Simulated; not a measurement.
# Ca2P4In4, PBE: a self-consistent calculation at fixed positions

Program: an electronic-structure code (development build), plane waves with its own PAW datasets. The cell is a crystal's, with a point defect. It was generated, and needn't be a real material. It carries a charge of -2 e.

## Input

Lengths are in Å, energies in eV and positions fractional. Keys for the starting density, mixing and convergence are left out.

```yaml
crystal:
  lattice:
    - [2.067569, 3.527825, -0.003599]
    - [-2.03505, 3.50905, 0.020702]
    - [-0.105179, 0.04274, 17.474394]
  atoms:
    - { symbol: Ca, position: [0.040964, 0.941316, 0.506234] }
    - { symbol: Ca, position: [0.022564, 0.961397, 0.994888] }
    - { symbol: P, position: [0.65879, 0.6428, 0.326828] }
    - { symbol: In, position: [0.400362, 0.272153, 0.829223] }
    - { symbol: In, position: [0.647749, 0.702233, 0.174067] }
    - { symbol: In, position: [0.320151, 0.312089, 0.678268] }
    - { symbol: In, position: [0.341284, 0.330409, 0.384642] }
    - { symbol: P, position: [0.602021, 0.709543, 0.890169] }
    - { symbol: P, position: [0.339338, 0.384313, 0.105538] }
    - { symbol: P, position: [0.669888, 0.690451, 0.604812] }
kpoints:
  mp_grid: { grid: [5, 5, 1], shift: [0.0, 0.5, 0.0] }
magnetization:
  spin_polarized: false
scf:
  occupations: { method: fermi_dirac, width: 0.1436 }
  lower_state_search: "off"
hamiltonian:
  pseudopotentials: { kind: paw }
  xc: pbe
total_charge: -2
basis:
  ecutwfc: 420
```

## Result

- Free energy: -29034.2611 eV per cell, -2903.4261 eV per atom (its zero depends on the PAW datasets)
- Energy extrapolated to zero smearing: -29034.0963 eV per cell
- Valence electrons: 94
- k-points at the start of the run: 13
- Spin: not polarised

Electrons near each atom are the smooth valence density's integral over a sphere (radii in Å: Ca 1.40, P 1.39, In 1.40). The spheres may overlap, only waves up to 11 Å⁻¹ are summed, and the values aren't ionic charges.

| Atom | Electrons |
|---|---|
| Ca 1 | 8.57 |
| Ca 2 | 8.55 |
| P 3 | 4.60 |
| In 4 | 11.78 |
| In 5 | 11.59 |
| In 6 | 11.60 |
| In 7 | 11.73 |
| P 8 | 4.80 |
| P 9 | 4.60 |
| P 10 | 4.61 |

Long-wave Fourier components of the smooth valence density, as the integral over the cell of the density times exp(-iG·r), in electrons:

| h k l | d, Å | Re | Im |
|---|---|---|---|
| 0 0 1 | 17.473 | -1.68 | 2.36 |
| 0 0 2 | 8.737 | -0.77 | 2.08 |
| 0 0 3 | 5.824 | -2.95 | -5.14 |
| 0 0 4 | 4.368 | -14.1 | 7.15 |
| 1 0 0 | 3.558 | -14.1 | -12.1 |
| 0 1 0 | 3.530 | -4.11 | -6.94 |
| 1 1 0 | 3.518 | -10.1 | 11.8 |
| 0 0 5 | 3.495 | 8.05 | 1.33 |
| 1 0 -1 | 3.492 | -12.4 | 8.34 |
| 1 0 1 | 3.481 | 9.62 | 5.74 |
| 0 1 1 | 3.469 | 16.9 | 8.87 |
| 1 1 1 | 3.452 | -9.38 | -7.01 |
| 0 1 -1 | 3.451 | -11.8 | 2.94 |
| 1 1 -1 | 3.446 | 13.3 | -3.65 |

This state isn't known to be the ground state.
